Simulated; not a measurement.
# Be2As4In2K4, r2SCAN: a self-consistent calculation at fixed positions

Program: an electronic-structure code (development build), plane waves with its own PAW datasets. The cell is a known structure type with other elements put in, then strained and with its atoms displaced. It was generated, and needn't be a real material.

## Input

Lengths are in Å, energies in eV and positions fractional. Keys for the starting density, mixing and convergence are left out.

```yaml
crystal:
  lattice:
    - [0.01113, -0.087648, 6.415967]
    - [6.282092, 0.07382, 0.01111]
    - [3.218821, 7.484043, -3.301204]
  atoms:
    - { symbol: Be, position: [0.245525, 0.009881, 0.996539] }
    - { symbol: Be, position: [0.74848, 0.010427, 0.995865] }
    - { symbol: As, position: [0.601093, 0.620771, 0.196947] }
    - { symbol: As, position: [0.396316, 0.388234, 0.798763] }
    - { symbol: As, position: [0.909219, 0.818377, 0.794857] }
    - { symbol: As, position: [0.09387, 0.185183, 0.200472] }
    - { symbol: In, position: [0.756026, 0.503038, 0.00287] }
    - { symbol: In, position: [0.247939, 0.505241, 0.000169] }
    - { symbol: K, position: [0.825128, 0.415575, 0.645153] }
    - { symbol: K, position: [0.172527, 0.582985, 0.347955] }
    - { symbol: K, position: [0.674653, 0.066584, 0.357538] }
    - { symbol: K, position: [0.327477, 0.932611, 0.657772] }
kpoints:
  mp_grid: { grid: [3, 3, 3], shift: [0.5, 0.0, 0.0] }
magnetization:
  spin_polarized: false
scf:
  occupations: { method: fermi_dirac, width: 0.0174 }
  lower_state_search: "off"
hamiltonian:
  pseudopotentials: { kind: paw }
  xc: r2scan
basis:
  ecutwfc: 500
```

## Result

- Free energy: -37039.4895 eV per cell, -3086.6241 eV per atom (its zero depends on the PAW datasets)
- Energy extrapolated to zero smearing: -37039.4874 eV per cell
- Valence electrons: 126
- k-points at the start of the run: 14
- Spin: not polarised

Electrons near each atom are the smooth valence density's integral over a sphere (radii in Å: Be 1.31, As 1.40, In 1.40, K 1.40). The spheres may overlap, only waves up to 11 Å⁻¹ are summed, and the values aren't ionic charges.

| Atom | Electrons |
|---|---|
| Be 1 | 1.27 |
| Be 2 | 1.27 |
| As 3 | 14.15 |
| As 4 | 14.13 |
| As 5 | 14.19 |
| As 6 | 14.18 |
| In 7 | 11.74 |
| In 8 | 11.75 |
| K 9 | 7.87 |
| K 10 | 7.87 |
| K 11 | 7.88 |
| K 12 | 7.88 |

Long-wave Fourier components of the smooth valence density, as its integral over the cell times exp(-iG·r), in electrons:

| h k l | d, Å | Re | Im |
|---|---|---|---|
| 0 0 1 | 7.400 | 24.9 | 0.35 |
| 1 0 -1 | 5.944 | -1.13 | -0.76 |
| 0 1 1 | 5.830 | -27.8 | 1.38 |
| 1 0 0 | 5.828 | 1.55 | -0.30 |
| 0 1 0 | 5.734 | -27.3 | 0.82 |
| 1 1 0 | 4.497 | 0.35 | 0.01 |
| 1 -1 -1 | 4.479 | -1.06 | 0.18 |
| 1 0 -2 | 3.963 | -2.26 | 1.77 |
| 0 1 2 | 3.924 | -14.6 | 0.16 |
| 1 -1 -2 | 3.893 | -24.4 | 0.97 |
| 1 0 1 | 3.860 | 1.48 | -0.88 |
| 1 1 -1 | 3.847 | 24.5 | -1.83 |
| 1 1 1 | 3.838 | -24.3 | 0.09 |
| 0 1 -1 | 3.837 | -14.6 | 0.23 |

This state isn't known to be the ground state.
